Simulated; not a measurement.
# MoCl6Eu2, a composed functional: a self-consistent calculation at fixed positions

Program: an electronic-structure code (development build), plane waves with its own PAW datasets. The cell is a slab in vacuum. It was generated, and needn't be a real material.

## Input

Lengths are in Å, energies in eV and positions fractional. Keys for the starting density, mixing and convergence are left out.

```yaml
crystal:
  lattice:
    - [6.894762, 0.0, 0.0]
    - [-3.435488, 5.954578, 0.0]
    - [0.0, 0.0, 18.595579]
  atoms:
    - { symbol: Mo, position: [0.043869, 0.958948, 0.039467] }
    - { symbol: Cl, position: [0.344353, 0.117377, 0.107206] }
    - { symbol: Cl, position: [0.545408, 0.947299, 0.274841] }
    - { symbol: Cl, position: [0.068205, 0.488033, 0.267949] }
    - { symbol: Cl, position: [0.867403, 0.643703, 0.105902] }
    - { symbol: Cl, position: [0.867405, 0.109051, 0.113854] }
    - { symbol: Cl, position: [0.502211, 0.458926, 0.267689] }
    - { symbol: Eu, position: [0.37054, 0.613447, 0.116378] }
    - { symbol: Eu, position: [0.037979, 0.962619, 0.265685] }
kpoints:
  mp_grid: { grid: [3, 3, 1], shift: [0.5, 0.0, 0.0] }
magnetization:
  spin_polarized: false
scf:
  occupations: { method: fermi_dirac }
  lower_state_search: "off"
hamiltonian:
  pseudopotentials: { kind: paw }
  xc: { exchange: { slater: 0.51, pbe: 0.49 }, correlation: vwn5 }
basis:
  ecutwfc: 420
```

## Result

- Free energy: -28738.4353 eV per cell, -3193.1595 eV per atom (its zero depends on the PAW datasets)
- Energy extrapolated to zero smearing: -28737.3165 eV per cell
- Valence electrons: 90
- k-points at the start of the run: 5
- Spin: not polarised

Electrons near each atom are the smooth valence density's integral over a sphere (radii in Å: Mo 1.40, Cl 1.28, Eu 1.40). The spheres may overlap, only waves up to 11 Å⁻¹ are summed, and the values aren't ionic charges.

| Atom | Electrons |
|---|---|
| Mo 1 | 12.81 |
| Cl 2 | 6.32 |
| Cl 3 | 6.12 |
| Cl 4 | 6.12 |
| Cl 5 | 6.28 |
| Cl 6 | 6.21 |
| Cl 7 | 6.13 |
| Eu 8 | 14.61 |
| Eu 9 | 14.52 |

Long-wave Fourier components of the smooth valence density, as its integral over the cell times exp(-iG·r), in electrons:

| h k l | d, Å | Re | Im |
|---|---|---|---|
| 0 0 1 | 18.596 | 37.2 | -64.7 |
| 0 0 2 | 9.298 | -17.7 | -32.8 |
| 0 0 3 | 6.199 | 2.87 | -4.81 |
| 1 0 0 | 5.972 | 13.4 | -13.3 |
| 1 -1 0 | 5.962 | 20.6 | 0.70 |
| 0 1 0 | 5.955 | 13.3 | 12.1 |
| 1 0 1 | 5.686 | -1.76 | -13.5 |
| 1 0 -1 | 5.686 | 15.9 | -0.92 |
| 1 -1 1 | 5.677 | 14.3 | -12.1 |
| 1 -1 -1 | 5.677 | 8.38 | 11.6 |
| 0 1 1 | 5.671 | 14.0 | 0.56 |
| 0 1 -1 | 5.671 | -1.49 | 13.1 |
| 1 0 2 | 5.025 | -4.44 | 0.87 |
| 1 0 -2 | 5.025 | 9.11 | 0.40 |

This state isn't known to be the ground state.
